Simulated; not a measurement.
# Cu2Ge2, a composed functional: a self-consistent calculation at fixed positions

Program: an electronic-structure code (development build), plane waves with its own PAW datasets. The cell is a known structure type with other elements put in, at an estimated volume. It was generated, and needn't be a real material.

## Input

Lengths are in Å, energies in eV and positions fractional. Keys for the starting density, mixing and convergence are left out.

```yaml
crystal:
  lattice:
    - [1.684821, 2.918194, 0.0]
    - [-1.684821, 2.918194, 0.0]
    - [0.0, 0.0, 5.374189]
  atoms:
    - { symbol: Cu, position: [0.33333, 0.33334, 0.0] }
    - { symbol: Cu, position: [0.66666, 0.66667, 0.5] }
    - { symbol: Ge, position: [0.33333, 0.33334, 0.385] }
    - { symbol: Ge, position: [0.66666, 0.66667, 0.885] }
kpoints:
  mp_grid: { grid: [4, 4, 2], shift: [0, 0, 0] }
magnetization:
  spin_polarized: false
scf:
  occupations: { method: cold, width: 0.1414 }
hamiltonian:
  pseudopotentials: { kind: paw }
  xc:
    exchange: pbe
    correlation: pbe
    exx: [{ coeff: 0.247, omega: 0.69 }, { coeff: 0.039 }]
basis:
  ecutwfc: 420
```

## Result

The hybrid ran on the mesh above. Its free energy and density were then corrected to a 6×6×4 mesh, by adding the change that a PBE run showed between the two meshes.

- Free energy: -21832.6204 eV per cell, -5458.1551 eV per atom (its zero depends on the PAW datasets)
- Valence electrons: 66
- k-points at the start of the run: 8
- Spin: not polarised

Electrons near each atom are the smooth valence density's integral over a sphere (radii in Å: Cu 1.40, Ge 1.40). The spheres may overlap, only waves up to 11 Å⁻¹ are summed, and the values aren't ionic charges.

| Atom | Electrons |
|---|---|
| Cu 1 | 19.89 |
| Cu 2 | 19.89 |
| Ge 3 | 14.13 |
| Ge 4 | 14.13 |

Long-wave Fourier components of the smooth valence density, as its integral over the cell times exp(-iG·r), in electrons:

| h k l | d, Å | Re | Im |
|---|---|---|---|
| 0 1 0 | 2.918 | -23.9 | 0.00 |
| 1 0 0 | 2.918 | -23.9 | 0.00 |
| 1 1 0 | 2.918 | -23.9 | 0.00 |
| 0 0 2 | 2.687 | 29.9 | 18.0 |
| 0 1 1 | 2.564 | -10.0 | -11.9 |
| 0 1 -1 | 2.564 | 10.0 | -11.9 |
| 1 0 1 | 2.564 | -10.0 | -11.9 |
| 1 0 -1 | 2.564 | 10.0 | -11.9 |
| 1 1 1 | 2.564 | 10.0 | 11.9 |
| 1 1 -1 | 2.564 | -10.0 | 11.9 |
| 0 1 2 | 1.977 | -12.2 | -7.18 |
| 0 1 -2 | 1.977 | -12.2 | 7.18 |
| 1 0 2 | 1.977 | -12.2 | -7.18 |
| 1 0 -2 | 1.977 | -12.2 | 7.18 |

This state isn't known to be the ground state.
